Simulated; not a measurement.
# Li2SnI, HSE06 with spin-orbit coupling: a self-consistent calculation at fixed positions

Program: an electronic-structure code (development build), plane waves with its own PAW datasets. The cell is a known structure type with other elements put in, then strained and with its atoms displaced. It was generated, and needn't be a real material.

## Input

Lengths are in Å, energies in eV and positions fractional. Keys for the starting density, mixing and convergence are left out.

```yaml
crystal:
  lattice:
    - [-0.022718, 3.780063, 3.799971]
    - [3.642338, 0.043798, 3.733455]
    - [3.667239, 3.738448, 0.018897]
  atoms:
    - { symbol: Li, position: [0.486491, 0.508363, 0.503164] }
    - { symbol: Sn, position: [0.99812, 0.002588, 0.006738] }
    - { symbol: I, position: [0.736489, 0.728797, 0.774036] }
    - { symbol: Li, position: [0.240912, 0.217006, 0.255032] }
kpoints:
  mp_grid: { grid: [3, 3, 3], shift: [0, 0, 0] }
magnetization:
  noncollinear: true
  spin_orbit: true
scf:
  occupations: { method: fermi_dirac, width: 0.0576 }
hamiltonian:
  pseudopotentials: { kind: paw_fr }
  xc: hse06
basis:
  ecutwfc: 420
```

## Result

The hybrid ran on the mesh above. Its free energy and density were then corrected to a 4×4×4 mesh, by adding the change that a PBE run showed between the two meshes.

- Free energy: -13950.8164 eV per cell, -3487.7041 eV per atom (its zero depends on the PAW datasets)
- Valence electrons: 37
- k-points at the start of the run: 14
- Spin: spinor wavefunctions, with every site's spin moment under 0.01 μB

Electrons near each atom are the smooth valence density's integral over a sphere (radii in Å: Li 1.40, Sn 1.40, I 1.40). The spheres may overlap, only waves up to 11 Å⁻¹ are summed, and the values aren't ionic charges.

| Atom | Electrons |
|---|---|
| Li 1 | 2.35 |
| Sn 2 | 12.14 |
| I 3 | 15.05 |
| Li 4 | 2.43 |

Long-wave Fourier components of the smooth valence density, as its integral over the cell times exp(-iG·r), in electrons:

| h k l | d, Å | Re | Im |
|---|---|---|---|
| 1 0 0 | 4.345 | 7.41 | 10.6 |
| 1 1 1 | 4.309 | 8.65 | -11.3 |
| 0 0 1 | 4.282 | 10.1 | 10.1 |
| 0 1 0 | 4.244 | 7.07 | 10.5 |
| 1 1 0 | 3.756 | -1.96 | -3.14 |
| 1 0 1 | 3.737 | -2.29 | 0.59 |
| 0 1 1 | 3.666 | -2.30 | -0.86 |
| 2 1 1 | 2.680 | 19.5 | 1.79 |
| 1 0 -1 | 2.641 | 19.2 | 2.82 |
| 0 1 -1 | 2.619 | 19.0 | 3.05 |
| 1 1 2 | 2.618 | 19.1 | -1.04 |
| 1 -1 0 | 2.616 | 19.4 | -0.26 |
| 1 2 1 | 2.607 | 18.9 | 1.98 |
| 2 1 0 | 2.281 | 6.33 | -5.91 |

This state isn't known to be the ground state.
